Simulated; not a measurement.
# Cu2Te2, PBE: a self-consistent calculation at fixed positions

Program: an electronic-structure code (development build), plane waves with its own PAW datasets. The cell is strained, with displaced atoms. It was generated, and needn't be a real material.

## Input

Lengths are in Å, energies in eV and positions fractional. Keys for the starting density, mixing and convergence are left out.

```yaml
crystal:
  lattice:
    - [3.19354, -0.012361, 0.030923]
    - [-0.016032, 4.147451, 0.044888]
    - [0.068178, 0.076305, 6.9965]
  atoms:
    - { symbol: Cu, position: [0.242055, 0.745998, 0.435822] }
    - { symbol: Cu, position: [0.752931, 0.295913, 0.569] }
    - { symbol: Te, position: [0.250603, 0.245773, 0.232152] }
    - { symbol: Te, position: [0.793349, 0.762782, 0.782134] }
kpoints:
  mp_grid: { grid: [6, 4, 3], shift: [0.5, 0.5, 0.0] }
magnetization:
  spin_polarized: false
scf:
  occupations: { method: fermi_dirac }
  lower_state_search: "off"
hamiltonian:
  pseudopotentials: { kind: paw }
  xc: pbe
basis:
  ecutwfc: 420
```

## Result

- Free energy: -27210.3884 eV per cell, -6802.5971 eV per atom (its zero depends on the PAW datasets)
- Energy extrapolated to zero smearing: -27210.3597 eV per cell
- Valence electrons: 70
- k-points at the start of the run: 36
- Spin: not polarised

Electrons near each atom are the smooth valence density's integral over a sphere (radii in Å: Cu 1.40, Te 1.40). The spheres may overlap, only waves up to 11 Å⁻¹ are summed, and the values aren't ionic charges.

| Atom | Electrons |
|---|---|
| Cu 1 | 18.63 |
| Cu 2 | 18.59 |
| Te 3 | 14.09 |
| Te 4 | 14.08 |

Long-wave Fourier components of the smooth valence density, as its integral over the cell times exp(-iG·r), in electrons:

| h k l | d, Å | Re | Im |
|---|---|---|---|
| 0 0 1 | 6.994 | -28.3 | 0.30 |
| 0 1 0 | 4.147 | -3.83 | 0.64 |
| 0 1 1 | 3.602 | -4.13 | -0.99 |
| 0 1 -1 | 3.533 | 13.1 | 1.31 |
| 0 0 2 | 3.497 | 0.70 | 1.18 |
| 1 0 0 | 3.193 | 3.65 | -0.35 |
| 1 0 1 | 2.926 | -29.9 | 3.19 |
| 1 0 -1 | 2.883 | 28.7 | -1.35 |
| 0 1 2 | 2.703 | -28.9 | 4.47 |
| 0 1 -2 | 2.645 | 21.4 | -1.49 |
| 1 -1 0 | 2.540 | -10.4 | -5.68 |
| 1 1 0 | 2.520 | 10.6 | -0.48 |
| 1 1 1 | 2.393 | -25.9 | 3.83 |
| 1 -1 1 | 2.389 | 27.9 | 2.72 |

This state isn't known to be the ground state.
